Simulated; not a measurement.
# S4Cu2Sc2, r2SCAN +U: a self-consistent calculation at fixed positions

Program: an electronic-structure code (development build), plane waves with its own PAW datasets. The cell matches entry 1527295 of the Crystallography Open Database, at 0.985 times its volume per atom.

## Input

Lengths are in Å, energies in eV and positions fractional. Keys for the starting density, mixing and convergence are left out.

```yaml
crystal:
  lattice:
    - [1.85734846, 3.21701927, 0.0]
    - [5.57204538, -3.21701927, 0.0]
    - [0.0, 0.0, 6.06761359]
  atoms:
    - { symbol: S, position: [0.0, 0.3333, 0.776] }
    - { symbol: S, position: [0.5, 0.8333, 0.776] }
    - { symbol: S, position: [0.0, 0.6667, 0.2542] }
    - { symbol: S, position: [0.5, 0.1667, 0.2542] }
    - { symbol: Cu, position: [0.0, 0.3333, 0.4126] }
    - { symbol: Cu, position: [0.5, 0.8333, 0.4126] }
    - { symbol: Sc, position: [0.0, 0.0, 0.0] }
    - { symbol: Sc, position: [0.5, 0.5, 0.0] }
kpoints:
  mp_grid: { grid: [5, 3, 3], shift: [0.5, 0.5, 0.5] }
magnetization:
  spin_polarized: true
scf:
  occupations: { method: fermi_dirac, width: 0.0857 }
hamiltonian:
  pseudopotentials: { kind: paw }
  xc: r2scan
  hubbard:
    projectors: all-electron-ortho-atomic
    sites: [{ species: Cu, l: d, u: 3.17, j: 0.53 }]
basis:
  ecutwfc: 500
```

## Result

- Free energy: -21178.3703 eV per cell, -2647.2963 eV per atom (its zero depends on the PAW datasets)
- Energy extrapolated to zero smearing: -21178.3703 eV per cell
- Valence electrons: 84
- k-points at the start of the run: 15
- Spin: collinear, with every site's spin moment under 0.01 μB

Electrons near each atom are the smooth valence density's integral over a sphere (radii in Å: S 1.32, Cu 1.40, Sc 1.40). The spheres may overlap, only waves up to 11 Å⁻¹ are summed, and the values aren't ionic charges.

| Atom | Electrons |
|---|---|
| S 1 | 5.54 |
| S 2 | 5.54 |
| S 3 | 5.56 |
| S 4 | 5.56 |
| Cu 5 | 18.79 |
| Cu 6 | 18.79 |
| Sc 7 | 9.56 |
| Sc 8 | 9.56 |

Long-wave Fourier components of the smooth valence density, as its integral over the cell times exp(-iG·r), in electrons:

| h k l | d, Å | Re | Im |
|---|---|---|---|
| 0 0 1 | 6.068 | -10.3 | -18.4 |
| 0 2 0 | 3.217 | -7.82 | 26.0 |
| 1 1 0 | 3.217 | -7.80 | -26.0 |
| 1 -1 0 | 3.217 | -7.80 | 26.0 |
| 0 0 2 | 3.034 | 15.5 | 28.2 |
| 0 2 1 | 2.842 | 28.3 | -12.7 |
| 0 2 -1 | 2.842 | 19.1 | -27.7 |
| 1 1 1 | 2.842 | 19.1 | 27.7 |
| 1 1 -1 | 2.842 | 28.3 | 12.8 |
| 1 -1 1 | 2.842 | 28.3 | -12.8 |
| 1 -1 -1 | 2.842 | 19.1 | -27.7 |
| 0 2 2 | 2.207 | -13.8 | -1.60 |
| 0 2 -2 | 2.207 | 25.8 | 21.3 |
| 1 1 2 | 2.207 | 25.8 | -21.2 |

This state isn't known to be the ground state.
